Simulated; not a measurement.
# FeO3La, HSE06: a self-consistent calculation at fixed positions

Program: an electronic-structure code (development build), plane waves with its own PAW datasets. The cell matches entry 1542144 of the Crystallography Open Database, at 0.973 times its volume per atom.

## Input

Lengths are in Å, energies in eV and positions fractional. Keys for the starting density, mixing and convergence are left out.

```yaml
crystal:
  lattice:
    - [3.855044, 0.0, 0.0]
    - [0.0, 3.855044, 0.0]
    - [0.0, 0.0, 3.855044]
  atoms:
    - { symbol: Fe, position: [0.5, 0.5, 0.5], spin: 4.0 }
    - { symbol: O, position: [0.5, 0.5, 0.0] }
    - { symbol: O, position: [0.0, 0.5, 0.5] }
    - { symbol: O, position: [0.5, 0.0, 0.5] }
    - { symbol: La, position: [0.0, 0.0, 0.0] }
kpoints:
  mp_grid: { grid: [5, 5, 5], shift: [0, 0, 0] }
magnetization:
  spin_polarized: true
scf:
  occupations: { method: gaussian, width: 0.0103 }
hamiltonian:
  pseudopotentials: { kind: paw }
  xc: hse06
basis:
  ecutwfc: 420
```

## Result

- Free energy: -12440.4602 eV per cell, -2488.0920 eV per atom (its zero depends on the PAW datasets)
- Energy extrapolated to zero smearing: -12440.4602 eV per cell
- Valence electrons: 45
- k-points at the start of the run: 10
- Spin: collinear
- Total spin moment of the cell: about 5.0 μB

Electrons near each atom are the smooth valence density's integral over a sphere (radii in Å: Fe 1.40, O 0.95, La 1.40). The spheres may overlap, only waves up to 11 Å⁻¹ are summed, and the values aren't ionic charges. The spin moments are the program's own, from other spheres that don't overlap.

| Atom | Electrons | Spin moment, μB |
|---|---|---|
| Fe 1 | 16.61 | 4.00 |
| O 2 | 5.81 | 0.21 |
| O 3 | 5.81 | 0.21 |
| O 4 | 5.81 | 0.21 |
| La 5 | 8.03 | -0.01 |

Long-wave Fourier components of the smooth valence density, as its integral over the cell times exp(-iG·r), in electrons:

| h k l | d, Å | Re | Im |
|---|---|---|---|
| 0 0 1 | 3.855 | -12.1 | 0.00 |
| 0 1 0 | 3.855 | -12.1 | 0.00 |
| 1 0 0 | 3.855 | -12.1 | 0.00 |
| 0 1 1 | 2.726 | 9.61 | 0.00 |
| 0 1 -1 | 2.726 | 9.61 | 0.00 |
| 1 0 1 | 2.726 | 9.61 | 0.00 |
| 1 0 -1 | 2.726 | 9.61 | 0.00 |
| 1 1 0 | 2.726 | 9.61 | 0.00 |
| 1 -1 0 | 2.726 | 9.61 | 0.00 |
| 1 1 1 | 2.226 | 3.45 | 0.00 |
| 1 1 -1 | 2.226 | 3.45 | 0.00 |
| 1 -1 1 | 2.226 | 3.45 | 0.00 |
| 1 -1 -1 | 2.226 | 3.45 | 0.00 |
| 0 0 2 | 1.927 | 17.9 | 0.00 |

This state isn't known to be the ground state. A hybrid can settle in a wrong state on a partly filled d or f shell, so these values are doubtful.
